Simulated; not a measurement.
# Rb2F6Ge, a composed functional: a self-consistent calculation at fixed positions

Program: an electronic-structure code (development build), plane waves with its own PAW datasets. The cell is strained, with displaced atoms. It was generated, and needn't be a real material.

## Input

Lengths are in Å, energies in eV and positions fractional. Keys for the starting density, mixing and convergence are left out.

```yaml
crystal:
  lattice:
    - [5.759277, 0.007914, -0.003588]
    - [-2.872784, 4.986312, 0.004008]
    - [-0.002953, 0.002104, 4.744909]
  atoms:
    - { symbol: Rb, position: [0.333359, 0.67616, 0.684578] }
    - { symbol: Rb, position: [0.668083, 0.348612, 0.313622] }
    - { symbol: F, position: [0.14599, 0.860971, 0.223454] }
    - { symbol: F, position: [0.162888, 0.300539, 0.203736] }
    - { symbol: F, position: [0.705019, 0.864434, 0.232874] }
    - { symbol: F, position: [0.847286, 0.143111, 0.769938] }
    - { symbol: F, position: [0.274091, 0.140611, 0.794047] }
    - { symbol: F, position: [0.848724, 0.724395, 0.792796] }
    - { symbol: Ge, position: [0.992953, 0.001291, 0.000595] }
kpoints:
  mp_grid: { grid: [2, 2, 2], shift: [0, 0, 0] }
magnetization:
  spin_polarized: false
scf:
  occupations: { method: cold, width: 0.174 }
hamiltonian:
  pseudopotentials: { kind: paw }
  xc:
    exchange: pbe
    correlation: pbe
    exx: { coeff: 0.169, omega: 0.217 }
basis:
  ecutwfc: 420
```

## Result

The hybrid ran on the mesh above. Its free energy and density were then corrected to a 4×4×4 mesh, by adding the change that a PBE run showed between the two meshes.

- Free energy: -15690.6257 eV per cell, -1743.4029 eV per atom (its zero depends on the PAW datasets)
- Valence electrons: 74
- k-points at the start of the run: 8
- Spin: not polarised

Electrons near each atom are the smooth valence density's integral over a sphere (radii in Å: Rb 1.40, F 0.96, Ge 1.40). The spheres may overlap, only waves up to 11 Å⁻¹ are summed, and the values aren't ionic charges.

| Atom | Electrons |
|---|---|
| Rb 1 | 7.47 |
| Rb 2 | 7.46 |
| F 3 | 6.78 |
| F 4 | 6.79 |
| F 5 | 6.77 |
| F 6 | 6.78 |
| F 7 | 6.84 |
| F 8 | 6.84 |
| Ge 9 | 15.97 |

Long-wave Fourier components of the smooth valence density, as its integral over the cell times exp(-iG·r), in electrons:

| h k l | d, Å | Re | Im |
|---|---|---|---|
| 1 0 0 | 4.994 | 17.2 | 0.23 |
| 0 1 0 | 4.990 | 18.5 | 0.42 |
| 1 -1 0 | 4.982 | 18.7 | 1.06 |
| 0 0 1 | 4.745 | 14.3 | -0.22 |
| 1 0 -1 | 3.441 | 14.1 | -1.75 |
| 0 1 1 | 3.440 | 12.9 | 0.15 |
| 1 0 1 | 3.439 | 14.5 | 0.05 |
| 1 -1 -1 | 3.439 | 16.8 | -0.12 |
| 0 1 -1 | 3.437 | 14.5 | -2.01 |
| 1 -1 1 | 3.433 | 13.4 | -0.11 |
| 1 1 0 | 2.884 | 8.24 | 0.46 |
| 2 -1 0 | 2.880 | 7.99 | -0.51 |
| 1 -2 0 | 2.877 | 8.56 | 1.20 |
| 2 0 0 | 2.497 | -10.4 | -0.24 |

This state isn't known to be the ground state.
